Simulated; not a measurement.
# Ag2Hg2As2S6, r2SCAN: a self-consistent calculation at fixed positions

Program: an electronic-structure code (development build), plane waves with its own PAW datasets. The cell is strained, with displaced atoms. It was generated, and needn't be a real material.

## Input

Lengths are in Å, energies in eV and positions fractional. Keys for the starting density, mixing and convergence are left out.

```yaml
crystal:
  lattice:
    - [-7.773957, 0.075253, -0.289224]
    - [-1.25242, -5.721789, 3.159844]
    - [-1.362252, 5.534727, 2.757166]
  atoms:
    - { symbol: Ag, position: [0.748727, 0.978614, 0.031279] }
    - { symbol: Ag, position: [0.248035, 0.021716, 0.971736] }
    - { symbol: Hg, position: [0.212817, 0.698253, 0.332501] }
    - { symbol: Hg, position: [0.712131, 0.342075, 0.71332] }
    - { symbol: As, position: [0.715636, 0.664571, 0.371483] }
    - { symbol: As, position: [0.205013, 0.381378, 0.664877] }
    - { symbol: S, position: [0.578954, 0.420687, 0.43017] }
    - { symbol: S, position: [0.081439, 0.440921, 0.43042] }
    - { symbol: S, position: [0.003305, 0.192457, 0.764006] }
    - { symbol: S, position: [0.512985, 0.748211, 0.179277] }
    - { symbol: S, position: [0.563543, 0.018894, 0.75828] }
    - { symbol: S, position: [0.067447, 0.770084, 0.022589] }
kpoints:
  mp_grid: { grid: [3, 4, 4], shift: [0.5, 0.5, 0.5] }
magnetization:
  spin_polarized: false
scf:
  occupations: { method: fermi_dirac, width: 0.0241 }
  lower_state_search: "off"
hamiltonian:
  pseudopotentials: { kind: paw }
  xc: r2scan
basis:
  ecutwfc: 500
```

## Result

- Free energy: -58029.4372 eV per cell, -4835.7864 eV per atom (its zero depends on the PAW datasets)
- Energy extrapolated to zero smearing: -58029.4372 eV per cell
- Valence electrons: 144
- k-points at the start of the run: 24
- Spin: not polarised

Electrons near each atom are the smooth valence density's integral over a sphere (radii in Å: Ag 1.40, Hg 1.40, As 1.40, S 1.32). The spheres may overlap, only waves up to 11 Å⁻¹ are summed, and the values aren't ionic charges.

| Atom | Electrons |
|---|---|
| Ag 1 | 17.98 |
| Ag 2 | 18.02 |
| Hg 3 | 18.60 |
| Hg 4 | 18.60 |
| As 5 | 14.15 |
| As 6 | 14.29 |
| S 7 | 5.42 |
| S 8 | 5.56 |
| S 9 | 5.31 |
| S 10 | 5.34 |
| S 11 | 5.40 |
| S 12 | 5.40 |

Long-wave Fourier components of the smooth valence density, as the integral over the cell of the density times exp(-iG·r), in electrons:

| h k l | d, Å | Re | Im |
|---|---|---|---|
| 1 0 0 | 7.222 | 0.79 | 0.35 |
| 0 1 -1 | 5.617 | 2.70 | -0.03 |
| 0 1 0 | 5.453 | 0.38 | 4.63 |
| 1 1 0 | 5.215 | 5.16 | -0.93 |
| 0 0 1 | 5.144 | 3.55 | 3.70 |
| 1 0 1 | 5.083 | -4.48 | 2.09 |
| 1 -1 1 | 4.535 | 7.25 | -5.43 |
| 1 1 -1 | 4.340 | -6.45 | 2.20 |
| 1 -1 0 | 3.812 | -8.05 | 1.43 |
| 1 0 -1 | 3.646 | 5.60 | -0.60 |
| 2 0 0 | 3.611 | -58.0 | -35.3 |
| 2 0 1 | 3.581 | -4.31 | 11.5 |
| 2 1 0 | 3.574 | -3.78 | 10.9 |
| 0 2 -1 | 3.282 | 55.9 | -11.7 |

This state isn't known to be the ground state.
